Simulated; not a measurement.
# Ni4Sb8, r2SCAN: a self-consistent calculation at fixed positions

Program: an electronic-structure code (development build), plane waves with its own PAW datasets. The cell is a known structure type with other elements put in, at an estimated volume. It was generated, and needn't be a real material.

## Input

Lengths are in Å, energies in eV and positions fractional. Keys for the starting density, mixing and convergence are left out.

```yaml
crystal:
  lattice:
    - [6.26712, 0.0, 0.0]
    - [0.0, 6.26712, 0.0]
    - [0.0, 0.0, 6.26712]
  atoms:
    - { symbol: Ni, position: [0.0, 0.0, 0.0] }
    - { symbol: Ni, position: [0.5, 0.0, 0.5] }
    - { symbol: Ni, position: [0.5, 0.5, 0.0] }
    - { symbol: Ni, position: [0.0, 0.5, 0.5] }
    - { symbol: Sb, position: [0.38, 0.38, 0.38] }
    - { symbol: Sb, position: [0.12, 0.62, 0.88] }
    - { symbol: Sb, position: [0.88, 0.12, 0.62] }
    - { symbol: Sb, position: [0.62, 0.88, 0.12] }
    - { symbol: Sb, position: [0.62, 0.62, 0.62] }
    - { symbol: Sb, position: [0.88, 0.38, 0.12] }
    - { symbol: Sb, position: [0.12, 0.88, 0.38] }
    - { symbol: Sb, position: [0.38, 0.12, 0.88] }
kpoints:
  mp_grid: { grid: [3, 3, 3], shift: [0.0, 0.0, 0.0] }
magnetization:
  spin_polarized: false
scf:
  occupations: { method: fermi_dirac }
  lower_state_search: "off"
hamiltonian:
  pseudopotentials: { kind: paw }
  xc: r2scan
basis:
  ecutwfc: 500
```

## Result

- Free energy: -75375.0126 eV per cell, -6281.2510 eV per atom (its zero depends on the PAW datasets)
- Energy extrapolated to zero smearing: -75374.9323 eV per cell
- Valence electrons: 192
- k-points at the start of the run: 4
- Spin: not polarised

Electrons near each atom are the smooth valence density's integral over a sphere (radii in Å: Ni 1.38, Sb 1.40). The spheres may overlap, only waves up to 11 Å⁻¹ are summed, and the values aren't ionic charges.

| Atom | Electrons |
|---|---|
| Ni 1 | 17.84 |
| Ni 2 | 17.84 |
| Ni 3 | 17.84 |
| Ni 4 | 17.84 |
| Sb 5 | 13.22 |
| Sb 6 | 13.22 |
| Sb 7 | 13.22 |
| Sb 8 | 13.22 |
| Sb 9 | 13.22 |
| Sb 10 | 13.22 |
| Sb 11 | 13.22 |
| Sb 12 | 13.22 |

Long-wave Fourier components of the smooth valence density, as the integral over the cell of the density times exp(-iG·r), in electrons:

| h k l | d, Å | Re | Im |
|---|---|---|---|
| 1 1 1 | 3.618 | 27.6 | 0.00 |
| 1 1 -1 | 3.618 | 27.6 | 0.00 |
| 1 -1 1 | 3.618 | 27.6 | 0.00 |
| 1 -1 -1 | 3.618 | 27.6 | 0.00 |
| 0 0 2 | 3.134 | 60.5 | 0.00 |
| 0 2 0 | 3.134 | 60.5 | 0.00 |
| 2 0 0 | 3.134 | 60.5 | 0.00 |
| 0 2 1 | 2.803 | 45.7 | 0.00 |
| 0 2 -1 | 2.803 | -45.7 | 0.00 |
| 1 0 2 | 2.803 | 45.7 | 0.00 |
| 1 0 -2 | 2.803 | -45.7 | 0.00 |
| 2 1 0 | 2.803 | 45.7 | 0.00 |
| 2 -1 0 | 2.803 | -45.7 | 0.00 |
| 1 1 2 | 2.558 | -30.6 | 0.00 |

This state isn't known to be the ground state. Spin polarisation was switched off, and a magnetic state may lie much lower.
